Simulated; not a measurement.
# P6Sn2B2Pt6Na2, a composed functional: a self-consistent calculation at fixed positions

Program: an electronic-structure code (development build), plane waves with its own PAW datasets. The cell is a stack of two films. It was generated, and needn't be a real material.

## Input

Lengths are in Å, energies in eV and positions fractional. Keys for the starting density, mixing and convergence are left out.

```yaml
crystal:
  lattice:
    - [5.682521, -0.0286, 0.017508]
    - [0.270083, 5.632931, 0.013607]
    - [0.03358, 0.024497, 10.864462]
  atoms:
    - { symbol: P, position: [0.774263, 0.355959, 0.385634] }
    - { symbol: P, position: [0.184533, 0.2627, 0.179995] }
    - { symbol: P, position: [0.734558, 0.744474, 0.177528] }
    - { symbol: P, position: [0.149181, 0.657344, 0.119184] }
    - { symbol: P, position: [0.196756, 0.264142, 0.364545] }
    - { symbol: P, position: [0.706188, 0.754954, 0.359117] }
    - { symbol: Sn, position: [0.228507, 0.799134, 0.386581] }
    - { symbol: Sn, position: [0.668173, 0.270151, 0.100636] }
    - { symbol: B, position: [0.826356, 0.781726, 0.770828] }
    - { symbol: B, position: [0.32205, 0.752861, 0.906018] }
    - { symbol: Pt, position: [0.121063, 0.507817, 0.839823] }
    - { symbol: Pt, position: [0.60005, 0.533316, 0.834576] }
    - { symbol: Pt, position: [0.857823, 0.523118, 0.593308] }
    - { symbol: Pt, position: [0.837603, 0.007658, 0.607607] }
    - { symbol: Pt, position: [0.646097, 0.010213, 0.831198] }
    - { symbol: Pt, position: [0.116307, 0.026517, 0.817282] }
    - { symbol: Na, position: [0.357059, 0.265393, 0.613467] }
    - { symbol: Na, position: [0.375169, 0.764388, 0.596117] }
kpoints:
  mp_grid: { grid: [3, 3, 2], shift: [0.5, 0.5, 0.5] }
magnetization:
  spin_polarized: false
scf:
  occupations: { method: fermi_dirac }
  lower_state_search: "off"
hamiltonian:
  pseudopotentials: { kind: paw }
  xc: { exchange: r2scan, correlation: pbesol }
basis:
  ecutwfc: 500
```

## Result

- Free energy: -95258.8003 eV per cell, -5292.1556 eV per atom (its zero depends on the PAW datasets)
- Energy extrapolated to zero smearing: -95258.6967 eV per cell
- Valence electrons: 190
- k-points at the start of the run: 9
- Spin: not polarised

Electrons near each atom are the smooth valence density's integral over a sphere (radii in Å: P 1.39, Sn 1.40, B 1.15, Pt 1.40, Na 1.40). The spheres may overlap, only waves up to 11 Å⁻¹ are summed, and the values aren't ionic charges.

| Atom | Electrons |
|---|---|
| P 1 | 4.48 |
| P 2 | 4.77 |
| P 3 | 4.71 |
| P 4 | 4.30 |
| P 5 | 4.81 |
| P 6 | 4.91 |
| Sn 7 | 12.19 |
| Sn 8 | 11.95 |
| B 9 | 3.85 |
| B 10 | 2.97 |
| Pt 11 | 17.09 |
| Pt 12 | 17.14 |
| Pt 13 | 16.94 |
| Pt 14 | 16.99 |
| Pt 15 | 17.34 |
| Pt 16 | 17.07 |
| Na 17 | 8.34 |
| Na 18 | 8.49 |

Long-wave Fourier components of the smooth valence density, as its integral over the cell times exp(-iG·r), in electrons:

| h k l | d, Å | Re | Im |
|---|---|---|---|
| 0 0 1 | 10.864 | -6.73 | 57.6 |
| 1 0 0 | 5.677 | 8.04 | 13.4 |
| 0 1 0 | 5.634 | -2.15 | 6.36 |
| 0 0 2 | 5.432 | -20.2 | 11.9 |
| 1 0 1 | 5.044 | -19.7 | 5.16 |
| 1 0 -1 | 5.019 | -1.64 | -4.09 |
| 0 1 1 | 5.011 | -7.75 | -7.23 |
| 0 1 -1 | 4.992 | -1.71 | -16.3 |
| 1 1 0 | 4.088 | 9.06 | 2.15 |
| 1 0 2 | 3.937 | 22.0 | 1.70 |
| 0 1 2 | 3.920 | -22.3 | 0.64 |
| 1 -1 0 | 3.916 | -6.59 | -0.82 |
| 1 0 -2 | 3.913 | -25.1 | 4.83 |
| 0 1 -2 | 3.902 | 10.1 | -1.52 |

This state isn't known to be the ground state.
